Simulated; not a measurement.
# O3TiLa, PBE0: a self-consistent calculation at fixed positions

Program: an electronic-structure code (development build), plane waves with its own PAW datasets. The cell is strained, with displaced atoms. It was generated, and needn't be a real material.

## Input

Lengths are in Å, energies in eV and positions fractional. Keys for the starting density, mixing and convergence are left out.

```yaml
crystal:
  lattice:
    - [3.992451, 0.048355, -0.002421]
    - [0.048355, 4.076212, 0.01693]
    - [-0.002421, 0.01693, 3.8967]
  atoms:
    - { symbol: O, position: [0.57184, 0.451023, 0.980212] }
    - { symbol: O, position: [0.989345, 0.46249, 0.468198] }
    - { symbol: O, position: [0.489836, 0.958866, 0.496278] }
    - { symbol: Ti, position: [0.480994, 0.454374, 0.527722], spin: 1.0 }
    - { symbol: La, position: [0.980357, 0.041675, 0.983134] }
kpoints:
  mp_grid: { grid: [5, 5, 5], shift: [0, 0, 0] }
magnetization:
  spin_polarized: true
scf:
  occupations: { method: fermi_dirac }
hamiltonian:
  pseudopotentials: { kind: paw }
  xc: pbe0
basis:
  ecutwfc: 420
```

## Result

- Free energy: -10462.8017 eV per cell, -2092.5603 eV per atom (its zero depends on the PAW datasets)
- Energy extrapolated to zero smearing: -10462.8016 eV per cell
- Valence electrons: 41
- k-points at the start of the run: 63
- Spin: collinear
- Total spin moment of the cell: about 1.0 μB

Electrons near each atom are the smooth valence density's integral over a sphere (radii in Å: O 0.95, Ti 1.40, La 1.40). The spheres may overlap, only waves up to 11 Å⁻¹ are summed, and the values aren't ionic charges. The spin moments are the program's own, from other spheres that don't overlap.

| Atom | Electrons | Spin moment, μB |
|---|---|---|
| O 1 | 5.84 | -0.01 |
| O 2 | 5.77 | 0.01 |
| O 3 | 5.74 | 0.02 |
| Ti 4 | 12.00 | 0.57 |
| La 5 | 8.10 | 0.02 |

Long-wave Fourier components of the smooth valence density, as its integral over the cell times exp(-iG·r), in electrons:

| h k l | d, Å | Re | Im |
|---|---|---|---|
| 0 1 0 | 4.075 | -7.66 | -5.56 |
| 1 0 0 | 3.992 | -7.54 | 2.00 |
| 0 0 1 | 3.897 | -8.02 | 1.61 |
| 1 1 0 | 2.886 | 6.04 | -1.14 |
| 0 1 1 | 2.828 | 6.27 | -1.00 |
| 1 -1 0 | 2.818 | 4.68 | -1.25 |
| 0 1 -1 | 2.804 | 5.22 | 0.13 |
| 1 0 -1 | 2.790 | 6.37 | 5.22 |
| 1 0 1 | 2.786 | 6.33 | 1.04 |
| 1 1 1 | 2.325 | 7.06 | 1.55 |
| 1 1 -1 | 2.314 | 8.20 | -3.22 |
| 1 -1 -1 | 2.291 | 5.68 | -4.39 |
| 1 -1 1 | 2.276 | 6.66 | 0.29 |
| 0 2 0 | 2.038 | 13.4 | 6.70 |

This state isn't known to be the ground state. A hybrid can settle in a wrong state on a partly filled d or f shell, so these values are doubtful.
